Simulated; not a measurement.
# Al8LaMn4, a composed functional: a self-consistent calculation at fixed positions

Program: an electronic-structure code (development build), plane waves with its own PAW datasets. The cell is a known structure type with other elements put in, then strained and with its atoms displaced. It was generated, and needn't be a real material.

## Input

Lengths are in Å, energies in eV and positions fractional. Keys for the starting density, mixing and convergence are left out.

```yaml
crystal:
  lattice:
    - [0.010199, -0.01015, 5.138709]
    - [4.491242, -4.457869, 2.587087]
    - [4.48468, 4.461506, -2.569312]
  atoms:
    - { symbol: Al, position: [0.572675, 0.77647, 0.842606] }
    - { symbol: Al, position: [0.279158, 0.237853, 0.84875] }
    - { symbol: Al, position: [0.504864, 0.203885, 0.216595] }
    - { symbol: Al, position: [0.724189, 0.740644, 0.228863] }
    - { symbol: Al, position: [0.031977, 0.28518, 0.382126] }
    - { symbol: Al, position: [0.364937, 0.642515, 0.310813] }
    - { symbol: Al, position: [0.997663, 0.612099, 0.658451] }
    - { symbol: Al, position: [0.674818, 0.346993, 0.654328] }
    - { symbol: La, position: [0.01192, 0.96327, 0.000244] }
    - { symbol: Mn, position: [0.456792, 0.030417, 0.492222] }
    - { symbol: Mn, position: [0.525331, 0.484437, 0.083688] }
    - { symbol: Mn, position: [0.002652, 0.953871, 0.498475] }
    - { symbol: Mn, position: [0.078862, 0.43498, 0.056331] }
kpoints:
  mp_grid: { grid: [4, 3, 3], shift: [0.5, 0.5, 0.5] }
magnetization:
  spin_polarized: false
scf:
  occupations: { method: fermi_dirac, width: 0.0186 }
  lower_state_search: "off"
hamiltonian:
  pseudopotentials: { kind: paw }
  xc: { exchange: rpw86, correlation: none }
basis:
  ecutwfc: 420
```

## Result

- Free energy: -26059.0426 eV per cell, -2004.5417 eV per atom (its zero depends on the PAW datasets)
- Energy extrapolated to zero smearing: -26059.0347 eV per cell
- Valence electrons: 95
- k-points at the start of the run: 18
- Spin: not polarised

Electrons near each atom are the smooth valence density's integral over a sphere (radii in Å: Al 1.40, La 1.40, Mn 1.40). The spheres may overlap, only waves up to 11 Å⁻¹ are summed, and the values aren't ionic charges.

| Atom | Electrons |
|---|---|
| Al 1 | 2.22 |
| Al 2 | 2.69 |
| Al 3 | 2.91 |
| Al 4 | 2.58 |
| Al 5 | 2.57 |
| Al 6 | 2.82 |
| Al 7 | 2.13 |
| Al 8 | 2.06 |
| La 9 | 8.40 |
| Mn 10 | 14.70 |
| Mn 11 | 15.19 |
| Mn 12 | 14.53 |
| Mn 13 | 15.11 |

Long-wave Fourier components of the smooth valence density, as its integral over the cell times exp(-iG·r), in electrons:

| h k l | d, Å | Re | Im |
|---|---|---|---|
| 0 0 1 | 6.326 | 4.33 | -13.1 |
| 0 1 0 | 6.321 | 5.03 | -4.27 |
| 0 1 1 | 4.488 | -39.8 | 4.25 |
| 1 1 0 | 4.467 | 3.23 | 3.12 |
| 1 1 -1 | 4.459 | 3.92 | 1.70 |
| 0 1 -1 | 4.455 | -35.6 | -13.8 |
| 1 0 -1 | 4.452 | 4.93 | -5.15 |
| 1 0 0 | 4.444 | 3.73 | -7.48 |
| 1 2 0 | 3.168 | 1.83 | 11.5 |
| 1 1 1 | 3.164 | 3.11 | -2.62 |
| 0 0 2 | 3.163 | 36.7 | -14.5 |
| 0 2 0 | 3.160 | 37.4 | 13.1 |
| 1 2 -1 | 3.159 | 4.71 | -4.65 |
| 1 0 -2 | 3.158 | 7.97 | -9.01 |

This state isn't known to be the ground state.
